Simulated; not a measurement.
# Gd2Ru4Ge2C2, PBE: a self-consistent calculation at fixed positions

Program: an electronic-structure code (development build), plane waves with its own PAW datasets. The cell is a known structure type with other elements put in, then strained and with its atoms displaced. It was generated, and needn't be a real material.

## Input

Lengths are in Å, energies in eV and positions fractional. Keys for the starting density, mixing and convergence are left out.

```yaml
crystal:
  lattice:
    - [4.022794, 0.001296, -0.056419]
    - [2.009525, -5.749292, -0.091203]
    - [0.105428, -0.08146, -7.348305]
  atoms:
    - { symbol: Gd, position: [0.057361, 0.901708, 0.756737] }
    - { symbol: Gd, position: [0.899419, 0.135653, 0.251124] }
    - { symbol: Ru, position: [0.662737, 0.704743, 0.446842] }
    - { symbol: Ru, position: [0.363103, 0.337505, 0.943302] }
    - { symbol: Ru, position: [0.359092, 0.317949, 0.558588] }
    - { symbol: Ru, position: [0.633515, 0.68265, 0.050982] }
    - { symbol: Ge, position: [0.756497, 0.482969, 0.734813] }
    - { symbol: Ge, position: [0.229512, 0.569234, 0.251656] }
    - { symbol: C, position: [0.44488, 0.002336, 0.01355] }
    - { symbol: C, position: [0.533374, 0.99878, 0.506966] }
kpoints:
  mp_grid: { grid: [5, 3, 3], shift: [0.5, 0.5, 0.0] }
magnetization:
  spin_polarized: false
scf:
  occupations: { method: fermi_dirac }
  lower_state_search: "off"
hamiltonian:
  pseudopotentials: { kind: paw }
  xc: pbe
basis:
  ecutwfc: 420
```

## Result

- Free energy: -51260.3058 eV per cell, -5126.0306 eV per atom (its zero depends on the PAW datasets)
- Energy extrapolated to zero smearing: -51259.3973 eV per cell
- Valence electrons: 136
- k-points at the start of the run: 23
- Spin: not polarised

Electrons near each atom are the smooth valence density's integral over a sphere (radii in Å: Gd 1.40, Ru 1.40, Ge 1.40, C 1.06). The spheres may overlap, only waves up to 11 Å⁻¹ are summed, and the values aren't ionic charges.

| Atom | Electrons |
|---|---|
| Gd 1 | 15.79 |
| Gd 2 | 15.81 |
| Ru 3 | 15.63 |
| Ru 4 | 15.23 |
| Ru 5 | 15.39 |
| Ru 6 | 15.47 |
| Ge 7 | 13.29 |
| Ge 8 | 13.24 |
| C 9 | 3.84 |
| C 10 | 4.14 |

Long-wave Fourier components of the smooth valence density, as its integral over the cell times exp(-iG·r), in electrons:

| h k l | d, Å | Re | Im |
|---|---|---|---|
| 0 0 1 | 7.345 | -0.69 | 0.75 |
| 0 1 0 | 5.749 | -16.9 | 2.74 |
| 0 1 1 | 4.576 | 2.09 | 0.17 |
| 0 1 -1 | 4.479 | -4.64 | 0.86 |
| 1 0 0 | 3.797 | -10.5 | 3.42 |
| 1 1 0 | 3.795 | 1.70 | 1.90 |
| 0 0 2 | 3.672 | -5.25 | -1.29 |
| 1 1 1 | 3.419 | 6.44 | -3.20 |
| 1 0 1 | 3.400 | 0.27 | -3.64 |
| 1 0 -1 | 3.347 | -2.75 | -3.38 |
| 1 1 -1 | 3.325 | 2.40 | 0.00 |
| 0 1 2 | 3.126 | -6.82 | 2.42 |
| 0 1 -2 | 3.064 | -3.19 | -1.57 |
| 0 2 0 | 2.874 | -2.86 | -2.36 |

This state isn't known to be the ground state.
